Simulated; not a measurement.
# TiRb2Cl6, a composed functional: a self-consistent calculation at fixed positions

Program: an electronic-structure code (development build), plane waves with its own PAW datasets. The cell matches entry 1010193 of the Crystallography Open Database, at 1.032 times its volume per atom.

## Input

Lengths are in Å, energies in eV and positions fractional. Keys for the starting density, mixing and convergence are left out.

```yaml
crystal:
  lattice:
    - [0.0, 5.012826, 5.012826]
    - [5.012826, 0.0, 5.012826]
    - [5.012826, 5.012826, 0.0]
  atoms:
    - { symbol: Ti, position: [0.0, 0.0, 0.0] }
    - { symbol: Rb, position: [0.25, 0.25, 0.25] }
    - { symbol: Rb, position: [0.75, 0.75, 0.75] }
    - { symbol: Cl, position: [0.765, 0.235, 0.235] }
    - { symbol: Cl, position: [0.235, 0.765, 0.235] }
    - { symbol: Cl, position: [0.235, 0.765, 0.765] }
    - { symbol: Cl, position: [0.765, 0.235, 0.765] }
    - { symbol: Cl, position: [0.235, 0.235, 0.765] }
    - { symbol: Cl, position: [0.765, 0.765, 0.235] }
kpoints:
  mp_grid: { grid: [3, 3, 3], shift: [0.0, 0.0, 0.0] }
magnetization:
  spin_polarized: false
scf:
  occupations: { method: fermi_dirac }
  lower_state_search: "off"
hamiltonian:
  pseudopotentials: { kind: paw }
  xc:
    exchange: { pbe: { weight: 1.0, kappa: 1.274, mu: 0.1317 } }
    correlation: lda
basis:
  ecutwfc: 420
```

## Result

- Free energy: -15507.5200 eV per cell, -1723.0578 eV per atom (its zero depends on the PAW datasets)
- Energy extrapolated to zero smearing: -15507.5200 eV per cell
- Valence electrons: 72
- k-points at the start of the run: 4
- Spin: not polarised

Electrons near each atom are the smooth valence density's integral over a sphere (radii in Å: Ti 1.40, Rb 1.40, Cl 1.28). The spheres may overlap, only waves up to 11 Å⁻¹ are summed, and the values aren't ionic charges.

| Atom | Electrons |
|---|---|
| Ti 1 | 11.03 |
| Rb 2 | 7.45 |
| Rb 3 | 7.45 |
| Cl 4 | 6.25 |
| Cl 5 | 6.25 |
| Cl 6 | 6.25 |
| Cl 7 | 6.25 |
| Cl 8 | 6.25 |
| Cl 9 | 6.25 |

Long-wave Fourier components of the smooth valence density, as its integral over the cell times exp(-iG·r), in electrons:

| h k l | d, Å | Re | Im |
|---|---|---|---|
| 0 0 1 | 5.788 | 13.3 | 0.00 |
| 0 1 0 | 5.788 | 13.3 | 0.00 |
| 1 0 0 | 5.788 | 13.3 | 0.00 |
| 1 1 1 | 5.788 | 13.3 | 0.00 |
| 0 1 1 | 5.013 | 7.86 | 0.00 |
| 1 0 1 | 5.013 | 7.86 | 0.00 |
| 1 1 0 | 5.013 | 7.86 | 0.00 |
| 0 1 -1 | 3.545 | 9.68 | 0.00 |
| 1 0 -1 | 3.545 | 9.68 | 0.00 |
| 1 1 2 | 3.545 | 9.68 | 0.00 |
| 1 2 1 | 3.545 | 9.68 | 0.00 |
| 1 -1 0 | 3.545 | 9.68 | 0.00 |
| 2 1 1 | 3.545 | 9.68 | 0.00 |
| 0 1 2 | 3.023 | 6.50 | 0.00 |

This state isn't known to be the ground state.
